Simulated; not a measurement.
# Sb2F6, r2SCAN: a self-consistent calculation at fixed positions

Program: an electronic-structure code (development build), plane waves with its own PAW datasets. The cell is strained, with displaced atoms. It was generated, and needn't be a real material.

## Input

Lengths are in Å, energies in eV and positions fractional. Keys for the starting density, mixing and convergence are left out.

```yaml
crystal:
  lattice:
    - [2.207688, 3.74926, -0.020485]
    - [2.555655, -3.98015, -0.079521]
    - [0.146677, -0.057453, -7.096357]
  atoms:
    - { symbol: Sb, position: [0.178044, 0.761005, 0.768537] }
    - { symbol: Sb, position: [0.793005, 0.227271, 0.237424] }
    - { symbol: F, position: [0.614795, 0.694402, 0.769537] }
    - { symbol: F, position: [0.666442, 0.589893, 0.259215] }
    - { symbol: F, position: [0.073949, 0.428036, 0.920727] }
    - { symbol: F, position: [0.014828, 0.421397, 0.581026] }
    - { symbol: F, position: [0.442101, 0.066355, 0.064526] }
    - { symbol: F, position: [0.449998, 0.039029, 0.452797] }
kpoints:
  mp_grid: { grid: [5, 4, 3], shift: [0.5, 0.0, 0.0] }
magnetization:
  spin_polarized: false
scf:
  occupations: { method: fermi_dirac }
  lower_state_search: "off"
hamiltonian:
  pseudopotentials: { kind: paw }
  xc: r2scan
basis:
  ecutwfc: 500
```

## Result

- Free energy: -17857.9878 eV per cell, -2232.2485 eV per atom (its zero depends on the PAW datasets)
- Energy extrapolated to zero smearing: -17857.9878 eV per cell
- Valence electrons: 72
- k-points at the start of the run: 31
- Spin: not polarised

Electrons near each atom are the smooth valence density's integral over a sphere (radii in Å: Sb 1.40, F 0.96). The spheres may overlap, only waves up to 11 Å⁻¹ are summed, and the values aren't ionic charges.

| Atom | Electrons |
|---|---|
| Sb 1 | 13.53 |
| Sb 2 | 13.22 |
| F 3 | 6.75 |
| F 4 | 6.71 |
| F 5 | 6.88 |
| F 6 | 6.74 |
| F 7 | 6.80 |
| F 8 | 6.74 |

Long-wave Fourier components of the smooth valence density, as the integral over the cell of the density times exp(-iG·r), in electrons:

| h k l | d, Å | Re | Im |
|---|---|---|---|
| 0 0 1 | 7.091 | 2.63 | 1.84 |
| 0 1 0 | 4.219 | -4.41 | -0.51 |
| 1 0 0 | 3.882 | -0.31 | 2.49 |
| 1 -1 0 | 3.852 | -25.6 | -0.20 |
| 0 1 1 | 3.696 | -21.3 | -6.33 |
| 0 1 -1 | 3.559 | 20.1 | 6.69 |
| 0 0 2 | 3.546 | -15.6 | 1.79 |
| 1 0 1 | 3.445 | 19.3 | 7.05 |
| 1 -1 -1 | 3.403 | 3.81 | 1.28 |
| 1 0 -1 | 3.368 | -18.8 | -11.1 |
| 1 -1 1 | 3.366 | -2.30 | 0.10 |
| 0 1 2 | 2.774 | 0.98 | -14.1 |
| 0 1 -2 | 2.659 | 12.2 | -10.6 |
| 1 0 2 | 2.654 | 1.08 | -12.8 |

This state isn't known to be the ground state.
